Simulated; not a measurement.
# Hf2Sn2Te8, PBE: a self-consistent calculation at fixed positions

Program: an electronic-structure code (development build), plane waves with its own PAW datasets. The cell is a known structure type with other elements put in, then strained and with its atoms displaced. It was generated, and needn't be a real material.

## Input

Lengths are in Å, energies in eV and positions fractional. Keys for the starting density, mixing and convergence are left out.

```yaml
crystal:
  lattice:
    - [4.015964, 0.000119, -6.9e-05]
    - [2.007743, -8.049614, -6.1e-05]
    - [0.00019, -3.6e-05, -11.073571]
  atoms:
    - { symbol: Hf, position: [0.646935, 0.699202, 0.771992] }
    - { symbol: Hf, position: [0.336191, 0.306394, 0.276621] }
    - { symbol: Sn, position: [0.225556, 0.546829, 0.458302] }
    - { symbol: Sn, position: [0.780082, 0.45079, 0.957315] }
    - { symbol: Te, position: [0.997155, 0.97826, 0.741172] }
    - { symbol: Te, position: [0.957107, 0.032748, 0.242572] }
    - { symbol: Te, position: [0.111621, 0.786583, 0.963617] }
    - { symbol: Te, position: [0.896293, 0.206461, 0.45999] }
    - { symbol: Te, position: [0.282823, 0.442559, 0.696904] }
    - { symbol: Te, position: [0.718927, 0.560881, 0.196247] }
    - { symbol: Te, position: [0.369937, 0.238658, 0.004709] }
    - { symbol: Te, position: [0.629641, 0.763008, 0.498344] }
kpoints:
  mp_grid: { grid: [5, 3, 2], shift: [0.5, 0.5, 0.5] }
magnetization:
  spin_polarized: false
scf:
  occupations: { method: fermi_dirac }
  lower_state_search: "off"
hamiltonian:
  pseudopotentials: { kind: paw }
  xc: pbe
basis:
  ecutwfc: 420
```

## Result

- Free energy: -99335.5967 eV per cell, -8277.9664 eV per atom (its zero depends on the PAW datasets)
- Energy extrapolated to zero smearing: -99335.5792 eV per cell
- Valence electrons: 208
- k-points at the start of the run: 15
- Spin: not polarised

Electrons near each atom are the smooth valence density's integral over a sphere (radii in Å: Hf 1.40, Sn 1.40, Te 1.40). The spheres may overlap, only waves up to 11 Å⁻¹ are summed, and the values aren't ionic charges.

| Atom | Electrons |
|---|---|
| Hf 1 | 23.86 |
| Hf 2 | 23.91 |
| Sn 3 | 12.42 |
| Sn 4 | 12.40 |
| Te 5 | 14.04 |
| Te 6 | 14.08 |
| Te 7 | 14.07 |
| Te 8 | 14.11 |
| Te 9 | 14.18 |
| Te 10 | 14.18 |
| Te 11 | 14.23 |
| Te 12 | 14.22 |

Long-wave Fourier components of the smooth valence density, as its integral over the cell times exp(-iG·r), in electrons:

| h k l | d, Å | Re | Im |
|---|---|---|---|
| 0 0 1 | 11.074 | -0.73 | -0.74 |
| 0 1 0 | 8.050 | -29.3 | -0.45 |
| 0 1 1 | 6.511 | -44.1 | 1.68 |
| 0 1 -1 | 6.511 | 43.2 | 0.74 |
| 0 0 2 | 5.537 | -20.4 | 17.8 |
| 0 1 2 | 4.562 | -2.21 | 0.48 |
| 0 1 -2 | 4.562 | -3.66 | 0.25 |
| 0 2 0 | 4.025 | -19.5 | -1.14 |
| 1 0 0 | 3.897 | 0.56 | 1.50 |
| 1 1 0 | 3.897 | -2.44 | 1.67 |
| 0 2 1 | 3.783 | -3.38 | 8.84 |
| 0 2 -1 | 3.783 | 2.19 | 7.87 |
| 0 0 3 | 3.691 | 2.09 | -2.57 |
| 1 0 1 | 3.676 | -10.6 | -0.39 |

This state isn't known to be the ground state.
